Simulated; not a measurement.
# K2NaAlF6, r2SCAN: a self-consistent calculation at fixed positions

Program: an electronic-structure code (development build), plane waves with its own PAW datasets. The cell is strained, with displaced atoms. It was generated, and needn't be a real material.

## Input

Lengths are in Å, energies in eV and positions fractional. Keys for the starting density, mixing and convergence are left out.

```yaml
crystal:
  lattice:
    - [0.051116, 4.028811, 3.999784]
    - [4.082913, 0.030681, 4.020219]
    - [4.113514, 4.079846, 8.0e-05]
  atoms:
    - { symbol: K, position: [0.255308, 0.25005, 0.246604] }
    - { symbol: K, position: [0.747865, 0.745518, 0.75183] }
    - { symbol: Na, position: [0.498505, 0.515357, 0.486106] }
    - { symbol: Al, position: [0.982568, 0.016337, 0.987079] }
    - { symbol: F, position: [0.752651, 0.243507, 0.220318] }
    - { symbol: F, position: [0.226696, 0.770506, 0.205823] }
    - { symbol: F, position: [0.203091, 0.815064, 0.749491] }
    - { symbol: F, position: [0.79236, 0.221068, 0.766289] }
    - { symbol: F, position: [0.214844, 0.2003, 0.793659] }
    - { symbol: F, position: [0.782619, 0.740965, 0.231665] }
kpoints:
  mp_grid: { grid: [4, 4, 4], shift: [0.5, 0.5, 0.0] }
magnetization:
  spin_polarized: false
scf:
  occupations: { method: fermi_dirac, width: 0.0181 }
  lower_state_search: "off"
hamiltonian:
  pseudopotentials: { kind: paw }
  xc: r2scan
basis:
  ecutwfc: 500
```

## Result

- Free energy: -9989.1142 eV per cell, -998.9114 eV per atom (its zero depends on the PAW datasets)
- Energy extrapolated to zero smearing: -9989.1142 eV per cell
- Valence electrons: 72
- k-points at the start of the run: 32
- Spin: not polarised

Electrons near each atom are the smooth valence density's integral over a sphere (radii in Å: K 1.40, Na 1.40, Al 1.40, F 0.96). The spheres may overlap, only waves up to 11 Å⁻¹ are summed, and the values aren't ionic charges.

| Atom | Electrons |
|---|---|
| K 1 | 7.84 |
| K 2 | 7.83 |
| Na 3 | 8.57 |
| Al 4 | 5.26 |
| F 5 | 6.78 |
| F 6 | 6.79 |
| F 7 | 6.82 |
| F 8 | 6.85 |
| F 9 | 6.85 |
| F 10 | 6.78 |

Long-wave Fourier components of the smooth valence density, as the integral over the cell of the density times exp(-iG·r), in electrons:

| h k l | d, Å | Re | Im |
|---|---|---|---|
| 0 0 1 | 4.696 | -0.04 | -0.46 |
| 1 1 1 | 4.696 | 0.92 | 0.58 |
| 0 1 0 | 4.650 | -0.12 | 0.48 |
| 1 0 0 | 4.618 | 0.63 | 0.16 |
| 0 1 1 | 4.072 | 8.77 | 3.49 |
| 1 0 1 | 4.038 | 8.83 | 2.65 |
| 1 1 0 | 4.010 | 9.14 | -3.95 |
| 1 1 2 | 2.897 | 7.28 | -1.77 |
| 1 2 1 | 2.865 | 7.32 | -1.28 |
| 0 1 -1 | 2.853 | 6.60 | -6.24 |
| 1 0 -1 | 2.850 | 6.78 | -3.62 |
| 1 -1 0 | 2.839 | 7.41 | -3.68 |
| 2 1 1 | 2.838 | 7.24 | 0.96 |
| 1 2 2 | 2.466 | -7.25 | 0.84 |

This state isn't known to be the ground state.
